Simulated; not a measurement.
# Cl4Bi2Ag2S, r2SCAN: a self-consistent calculation at fixed positions

Program: an electronic-structure code (development build), plane waves with its own PAW datasets. The cell is a crystal's, with a point defect. It was generated, and needn't be a real material.

## Input

Lengths are in Å, energies in eV and positions fractional. Keys for the starting density, mixing and convergence are left out.

```yaml
crystal:
  lattice:
    - [3.902557, -0.024965, -0.008476]
    - [1.994382, -6.716357, -0.011417]
    - [0.018835, -0.00924, -8.66682]
  atoms:
    - { symbol: Cl, position: [0.340713, 0.331691, 0.456376] }
    - { symbol: Cl, position: [0.618604, 0.708914, 0.945333] }
    - { symbol: Cl, position: [0.649434, 0.710234, 0.546236] }
    - { symbol: Cl, position: [0.34516, 0.299142, 0.04747] }
    - { symbol: Bi, position: [0.301544, 0.433663, 0.769379] }
    - { symbol: Bi, position: [0.745678, 0.568033, 0.232791] }
    - { symbol: Ag, position: [0.975786, 5.0e-06, 0.499441] }
    - { symbol: Ag, position: [0.004116, 0.974098, 0.992843] }
    - { symbol: S, position: [0.928885, 0.178183, 0.731838] }
kpoints:
  mp_grid: { grid: [5, 3, 2], shift: [0.0, 0.0, 0.5] }
magnetization:
  spin_polarized: false
scf:
  occupations: { method: fermi_dirac, width: 0.0236 }
  lower_state_search: "off"
hamiltonian:
  pseudopotentials: { kind: paw }
  xc: r2scan
basis:
  ecutwfc: 500
```

## Result

- Free energy: -45274.0491 eV per cell, -5030.4499 eV per atom (its zero depends on the PAW datasets)
- Energy extrapolated to zero smearing: -45274.0491 eV per cell
- Valence electrons: 102
- k-points at the start of the run: 15
- Spin: not polarised

Electrons near each atom are the smooth valence density's integral over a sphere (radii in Å: Cl 1.28, Bi 1.40, Ag 1.40, S 1.32). The spheres may overlap, only waves up to 11 Å⁻¹ are summed, and the values aren't ionic charges.

| Atom | Electrons |
|---|---|
| Cl 1 | 6.21 |
| Cl 2 | 6.27 |
| Cl 3 | 6.21 |
| Cl 4 | 6.25 |
| Bi 5 | 12.66 |
| Bi 6 | 12.56 |
| Ag 7 | 17.94 |
| Ag 8 | 17.88 |
| S 9 | 5.43 |

Long-wave Fourier components of the smooth valence density, as its integral over the cell times exp(-iG·r), in electrons:

| h k l | d, Å | Re | Im |
|---|---|---|---|
| 0 0 1 | 8.667 | 2.22 | 6.46 |
| 0 1 0 | 6.704 | 5.40 | -0.95 |
| 0 1 1 | 5.308 | 5.45 | 5.71 |
| 0 1 -1 | 5.297 | -9.15 | -0.54 |
| 0 0 2 | 4.333 | 22.8 | 1.04 |
| 1 1 0 | 3.760 | 17.0 | 2.80 |
| 1 0 0 | 3.734 | 17.7 | 2.98 |
| 0 1 2 | 3.643 | 38.9 | 5.50 |
| 0 1 -2 | 3.636 | 38.4 | 4.87 |
| 1 1 1 | 3.455 | -11.4 | 5.00 |
| 1 1 -1 | 3.443 | 10.2 | -6.12 |
| 1 0 1 | 3.434 | 10.8 | -2.67 |
| 1 0 -1 | 3.425 | -13.0 | -3.62 |
| 0 2 0 | 3.352 | 23.6 | 3.62 |

This state isn't known to be the ground state.
